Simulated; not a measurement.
# Nb2MoFeO6, a composed functional: a self-consistent calculation at fixed positions

Program: an electronic-structure code (development build), plane waves with its own PAW datasets. The cell is a known structure type with other elements put in, at an estimated volume. It was generated, and needn't be a real material.

## Input

Lengths are in Å, energies in eV and positions fractional. Keys for the starting density, mixing and convergence are left out.

```yaml
crystal:
  lattice:
    - [0.0, 5.074832, 0.0]
    - [5.074832, 0.0, 0.0]
    - [2.537416, 2.537416, -3.600481]
  atoms:
    - { symbol: Nb, position: [0.75, 0.25, 0.5] }
    - { symbol: Nb, position: [0.25, 0.75, 0.5] }
    - { symbol: Mo, position: [0.5, 0.5, 0.0] }
    - { symbol: Fe, position: [0.0, 0.0, 0.0] }
    - { symbol: O, position: [0.235, 0.235, 0.53] }
    - { symbol: O, position: [0.765, 0.765, 0.47] }
    - { symbol: O, position: [0.248, 0.248, 0.0] }
    - { symbol: O, position: [0.248, 0.752, 0.0] }
    - { symbol: O, position: [0.752, 0.752, 0.0] }
    - { symbol: O, position: [0.752, 0.248, 0.0] }
kpoints:
  mp_grid: { grid: [3, 3, 3], shift: [0, 0, 0] }
magnetization:
  spin_polarized: false
scf:
  occupations: { method: fermi_dirac }
hamiltonian:
  pseudopotentials: { kind: paw }
  xc:
    exchange: pbe
    correlation: pbe
    exx: [{ coeff: 0.165, omega: 0.793 }, { coeff: 0.059 }]
basis:
  ecutwfc: 420
```

## Result

The hybrid ran on the mesh above. Its free energy and density were then corrected to a 4×4×5 mesh, by adding the change that a PBE run showed between the two meshes.

- Free energy: -21938.6867 eV per cell, -2193.8687 eV per atom (its zero depends on the PAW datasets)
- Valence electrons: 92
- k-points at the start of the run: 6
- Spin: not polarised

Electrons near each atom are the smooth valence density's integral over a sphere (radii in Å: Nb 1.40, Mo 1.40, Fe 1.40, O 0.95). The spheres may overlap, only waves up to 11 Å⁻¹ are summed, and the values aren't ionic charges.

| Atom | Electrons |
|---|---|
| Nb 1 | 11.05 |
| Nb 2 | 11.05 |
| Mo 3 | 15.07 |
| Fe 4 | 19.50 |
| O 5 | 5.91 |
| O 6 | 5.91 |
| O 7 | 5.93 |
| O 8 | 5.93 |
| O 9 | 5.93 |
| O 10 | 5.93 |

Long-wave Fourier components of the smooth valence density, as its integral over the cell times exp(-iG·r), in electrons:

| h k l | d, Å | Re | Im |
|---|---|---|---|
| 0 1 0 | 4.148 | 4.50 | 0.00 |
| 0 1 1 | 4.148 | 4.50 | 0.00 |
| 1 0 0 | 4.148 | 4.50 | 0.00 |
| 1 0 1 | 4.148 | 4.50 | 0.00 |
| 0 0 1 | 3.600 | 15.3 | 0.00 |
| 1 1 1 | 3.588 | 15.2 | 0.00 |
| 1 -1 0 | 3.588 | 15.2 | 0.00 |
| 1 1 0 | 2.542 | 19.9 | 0.00 |
| 1 1 2 | 2.542 | 19.9 | 0.00 |
| 1 -1 1 | 2.542 | 19.9 | 0.00 |
| 1 -1 -1 | 2.542 | 19.9 | 0.00 |
| 0 2 1 | 2.537 | 19.7 | 0.00 |
| 2 0 1 | 2.537 | 19.7 | 0.00 |
| 0 1 2 | 2.170 | 2.36 | 0.00 |

This state isn't known to be the ground state.
